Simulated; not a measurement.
# Tl2GeSnF4, PBE: a self-consistent calculation at fixed positions

Program: an electronic-structure code (development build), plane waves with its own PAW datasets. The cell is a known structure type with other elements put in, then strained and with its atoms displaced. It was generated, and needn't be a real material.

## Input

Lengths are in Å, energies in eV and positions fractional. Keys for the starting density, mixing and convergence are left out.

```yaml
crystal:
  lattice:
    - [-3.347801, 3.593854, 3.14999]
    - [3.43591, -3.393671, 3.018498]
    - [3.512276, 3.558145, -2.915124]
  atoms:
    - { symbol: Tl, position: [0.489809, 0.999006, 0.480754] }
    - { symbol: Tl, position: [0.016326, 0.514939, 0.471414] }
    - { symbol: Ge, position: [0.524328, 0.514466, 0.037577] }
    - { symbol: Sn, position: [0.993376, 0.993649, 0.023222] }
    - { symbol: F, position: [0.453154, 0.446058, 0.389741] }
    - { symbol: F, position: [0.584247, 0.958726, 0.026362] }
    - { symbol: F, position: [0.099576, 0.062634, 0.647289] }
    - { symbol: F, position: [0.968062, 0.554596, 0.027758] }
kpoints:
  mp_grid: { grid: [4, 4, 4], shift: [0.0, 0.0, 0.0] }
magnetization:
  spin_polarized: false
scf:
  occupations: { method: tetrahedron }
  lower_state_search: "off"
hamiltonian:
  pseudopotentials: { kind: paw }
  xc: pbe
basis:
  ecutwfc: 420
```

## Result

- Free energy: -36439.3214 eV per cell, -4554.9152 eV per atom (its zero depends on the PAW datasets)
- Valence electrons: 82
- k-points at the start of the run: 36
- Spin: not polarised

Electrons near each atom are the smooth valence density's integral over a sphere (radii in Å: Tl 1.40, Ge 1.40, Sn 1.40, F 0.96). The spheres may overlap, only waves up to 11 Å⁻¹ are summed, and the values aren't ionic charges.

| Atom | Electrons |
|---|---|
| Tl 1 | 11.19 |
| Tl 2 | 11.20 |
| Ge 3 | 12.36 |
| Sn 4 | 11.99 |
| F 5 | 6.62 |
| F 6 | 6.64 |
| F 7 | 6.62 |
| F 8 | 6.63 |

Long-wave Fourier components of the smooth valence density, as its integral over the cell times exp(-iG·r), in electrons:

| h k l | d, Å | Re | Im |
|---|---|---|---|
| 0 0 1 | 5.092 | 6.41 | -8.52 |
| 1 -1 0 | 4.866 | 5.49 | -1.71 |
| 1 0 0 | 4.817 | -0.86 | -0.54 |
| 0 1 0 | 4.669 | -0.75 | 1.63 |
| 1 0 -1 | 4.546 | -0.94 | 3.37 |
| 0 1 -1 | 4.520 | -1.30 | -2.91 |
| 1 -1 1 | 3.567 | 19.0 | 2.93 |
| 1 -1 -1 | 3.470 | 16.7 | 0.89 |
| 1 1 -1 | 3.078 | 9.03 | 0.08 |
| 1 0 1 | 2.950 | 3.27 | 17.0 |
| 0 1 1 | 2.887 | 1.08 | 14.8 |
| 2 -1 0 | 2.831 | -5.54 | -10.2 |
| 0 1 -2 | 2.783 | -3.84 | 13.1 |
| 1 0 -2 | 2.764 | -3.43 | 11.3 |

This state isn't known to be the ground state.
